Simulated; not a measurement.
# K2Sb2O4, PBE: a self-consistent calculation at fixed positions

Program: an electronic-structure code (development build), plane waves with its own PAW datasets. The cell is a known structure type with other elements put in, at an estimated volume. It was generated, and needn't be a real material.

## Input

Lengths are in Å, energies in eV and positions fractional. Keys for the starting density, mixing and convergence are left out.

```yaml
crystal:
  lattice:
    - [3.927004, 4.736464, 0.0]
    - [3.927004, -4.736464, 0.0]
    - [2.856429, 0.0, -4.589045]
  atoms:
    - { symbol: K, position: [0.64782, 0.35218, 0.75] }
    - { symbol: K, position: [0.35218, 0.64782, 0.25] }
    - { symbol: Sb, position: [0.08025, 0.91975, 0.75] }
    - { symbol: Sb, position: [0.91975, 0.08025, 0.25] }
    - { symbol: O, position: [0.7868, 0.8742, 0.7015] }
    - { symbol: O, position: [0.1258, 0.2132, 0.7985] }
    - { symbol: O, position: [0.2132, 0.1258, 0.2985] }
    - { symbol: O, position: [0.8742, 0.7868, 0.2015] }
kpoints:
  mp_grid: { grid: [4, 4, 4], shift: [0.0, 0.0, 0.5] }
magnetization:
  spin_polarized: false
scf:
  occupations: { method: fermi_dirac, width: 0.0701 }
  lower_state_search: "off"
hamiltonian:
  pseudopotentials: { kind: paw }
  xc: pbe
basis:
  ecutwfc: 420
```

## Result

- Free energy: -18315.5792 eV per cell, -2289.4474 eV per atom (its zero depends on the PAW datasets)
- Energy extrapolated to zero smearing: -18315.5792 eV per cell
- Valence electrons: 72
- k-points at the start of the run: 20
- Spin: not polarised

Electrons near each atom are the smooth valence density's integral over a sphere (radii in Å: K 1.40, Sb 1.40, O 0.95). The spheres may overlap, only waves up to 11 Å⁻¹ are summed, and the values aren't ionic charges.

| Atom | Electrons |
|---|---|
| K 1 | 7.81 |
| K 2 | 7.81 |
| Sb 3 | 13.79 |
| Sb 4 | 13.79 |
| O 5 | 5.77 |
| O 6 | 5.77 |
| O 7 | 5.77 |
| O 8 | 5.77 |

Long-wave Fourier components of the smooth valence density, as its integral over the cell times exp(-iG·r), in electrons:

| h k l | d, Å | Re | Im |
|---|---|---|---|
| 0 1 0 | 5.452 | 23.3 | 0.00 |
| 1 0 0 | 5.452 | 23.3 | 0.00 |
| 1 -1 0 | 4.737 | 27.0 | 0.00 |
| 0 1 1 | 4.633 | 0.67 | 0.00 |
| 1 0 1 | 4.633 | -0.67 | 0.00 |
| 1 1 0 | 3.334 | 19.8 | 0.00 |
| 1 -1 1 | 3.296 | 16.9 | 0.00 |
| 1 -1 -1 | 3.296 | -16.9 | 0.00 |
| 0 2 1 | 2.975 | -31.8 | 0.00 |
| 2 0 1 | 2.975 | 31.8 | 0.00 |
| 0 1 -1 | 2.940 | -2.81 | 0.00 |
| 1 0 -1 | 2.940 | 2.81 | 0.00 |
| 1 -2 0 | 2.854 | 15.4 | 0.00 |
| 2 -1 0 | 2.854 | 15.4 | 0.00 |

This state isn't known to be the ground state.
